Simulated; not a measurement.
# F6TiRb2K, r2SCAN: a self-consistent calculation at fixed positions

Program: an electronic-structure code (development build), plane waves with its own PAW datasets. The cell is strained, with displaced atoms. It was generated, and needn't be a real material.

## Input

Lengths are in Å, energies in eV and positions fractional. Keys for the starting density, mixing and convergence are left out.

```yaml
crystal:
  lattice:
    - [0.027002, 4.359071, 4.27444]
    - [4.385259, 0.057251, 4.24419]
    - [4.441784, 4.385347, 0.000726]
  atoms:
    - { symbol: F, position: [0.810575, 0.207786, 0.195813] }
    - { symbol: F, position: [0.209546, 0.771163, 0.250222] }
    - { symbol: F, position: [0.235441, 0.798036, 0.740868] }
    - { symbol: F, position: [0.798814, 0.184916, 0.797862] }
    - { symbol: F, position: [0.201762, 0.235315, 0.794175] }
    - { symbol: F, position: [0.771662, 0.805244, 0.214447] }
    - { symbol: Ti, position: [0.006444, 0.00399, 0.997425] }
    - { symbol: Rb, position: [0.244557, 0.250091, 0.241462] }
    - { symbol: Rb, position: [0.743798, 0.734003, 0.76537] }
    - { symbol: K, position: [0.481645, 0.507825, 0.498904] }
kpoints:
  mp_grid: { grid: [4, 4, 4], shift: [0.5, 0.0, 0.0] }
magnetization:
  spin_polarized: false
scf:
  occupations: { method: fermi_dirac, width: 0.0121 }
  lower_state_search: "off"
hamiltonian:
  pseudopotentials: { kind: paw }
  xc: r2scan
basis:
  ecutwfc: 500
```

## Result

- Free energy: -15475.2270 eV per cell, -1547.5227 eV per atom (its zero depends on the PAW datasets)
- Energy extrapolated to zero smearing: -15475.2211 eV per cell
- Valence electrons: 81
- k-points at the start of the run: 32
- Spin: not polarised

Electrons near each atom are the smooth valence density's integral over a sphere (radii in Å: F 0.96, Ti 1.40, Rb 1.40, K 1.40). The spheres may overlap, only waves up to 11 Å⁻¹ are summed, and the values aren't ionic charges.

| Atom | Electrons |
|---|---|
| F 1 | 6.83 |
| F 2 | 6.78 |
| F 3 | 6.76 |
| F 4 | 6.82 |
| F 5 | 6.82 |
| F 6 | 6.80 |
| Ti 7 | 12.91 |
| Rb 8 | 7.45 |
| Rb 9 | 7.45 |
| K 10 | 8.01 |

Long-wave Fourier components of the smooth valence density, as the integral over the cell of the density times exp(-iG·r), in electrons:

| h k l | d, Å | Re | Im |
|---|---|---|---|
| 1 1 1 | 5.035 | 9.23 | -1.13 |
| 0 0 1 | 5.034 | 10.5 | 0.06 |
| 1 0 0 | 4.995 | 12.0 | -1.54 |
| 0 1 0 | 4.948 | 11.8 | 0.22 |
| 0 1 1 | 4.399 | 17.5 | -4.92 |
| 1 0 1 | 4.343 | 17.6 | 3.84 |
| 1 1 0 | 4.259 | 17.4 | -1.31 |
| 1 1 2 | 3.121 | 11.6 | -1.01 |
| 1 0 -1 | 3.071 | 12.3 | 4.44 |
| 1 -1 0 | 3.062 | 12.8 | 5.75 |
| 2 1 1 | 3.052 | 11.6 | 0.47 |
| 1 2 1 | 3.049 | 11.9 | 3.53 |
| 0 1 -1 | 3.030 | 11.9 | -4.29 |
| 0 1 2 | 2.659 | -0.66 | -2.44 |

This state isn't known to be the ground state.
